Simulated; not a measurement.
# Mg2Mn2Ge2, PBE: a self-consistent calculation at fixed positions

Program: an electronic-structure code (development build), plane waves with its own PAW datasets. The cell is strained, with displaced atoms. It was generated, and needn't be a real material.

## Input

Lengths are in Å, energies in eV and positions fractional. Keys for the starting density, mixing and convergence are left out.

```yaml
crystal:
  lattice:
    - [3.998973, 0.059288, -0.110905]
    - [0.059288, 4.1365, 0.034433]
    - [-0.183302, 0.056911, 6.893326]
  atoms:
    - { symbol: Mg, position: [0.991834, 0.50446, 0.172295] }
    - { symbol: Mg, position: [0.497773, 0.997608, 0.845157] }
    - { symbol: Mn, position: [1.4e-05, 0.002547, 0.997015] }
    - { symbol: Mn, position: [0.506681, 0.491602, 0.998461] }
    - { symbol: Ge, position: [0.011909, 0.506302, 0.737734] }
    - { symbol: Ge, position: [0.495301, 0.005629, 0.258748] }
kpoints:
  mp_grid: { grid: [5, 4, 3], shift: [0.5, 0.5, 0.5] }
magnetization:
  spin_polarized: false
scf:
  occupations: { method: fermi_dirac }
  lower_state_search: "off"
hamiltonian:
  pseudopotentials: { kind: paw }
  xc: pbe
basis:
  ecutwfc: 420
```

## Result

- Free energy: -20230.8532 eV per cell, -3371.8089 eV per atom (its zero depends on the PAW datasets)
- Energy extrapolated to zero smearing: -20230.7232 eV per cell
- Valence electrons: 78
- k-points at the start of the run: 30
- Spin: not polarised

Electrons near each atom are the smooth valence density's integral over a sphere (radii in Å: Mg 1.40, Mn 1.40, Ge 1.40). The spheres may overlap, only waves up to 11 Å⁻¹ are summed, and the values aren't ionic charges.

| Atom | Electrons |
|---|---|
| Mg 1 | 9.50 |
| Mg 2 | 9.68 |
| Mn 3 | 14.85 |
| Mn 4 | 14.85 |
| Ge 5 | 12.79 |
| Ge 6 | 12.81 |

Long-wave Fourier components of the smooth valence density, as its integral over the cell times exp(-iG·r), in electrons:

| h k l | d, Å | Re | Im |
|---|---|---|---|
| 0 0 1 | 6.885 | 35.6 | -0.14 |
| 0 1 0 | 4.135 | 0.04 | -0.44 |
| 1 0 0 | 3.993 | -0.04 | -0.31 |
| 0 1 1 | 3.573 | 0.28 | -8.66 |
| 1 0 -1 | 3.539 | -1.85 | -7.49 |
| 0 1 -1 | 3.517 | 1.64 | 7.30 |
| 0 0 2 | 3.442 | -4.76 | 0.94 |
| 1 0 1 | 3.375 | -0.03 | 8.57 |
| 1 1 0 | 2.916 | -12.3 | 0.72 |
| 1 -1 0 | 2.830 | -12.3 | -1.62 |
| 1 1 -1 | 2.712 | 14.6 | -1.06 |
| 1 0 -2 | 2.681 | -1.54 | 15.4 |
| 0 1 2 | 2.669 | 1.43 | 13.7 |
| 1 -1 -1 | 2.666 | 14.8 | -1.65 |

This state isn't known to be the ground state.
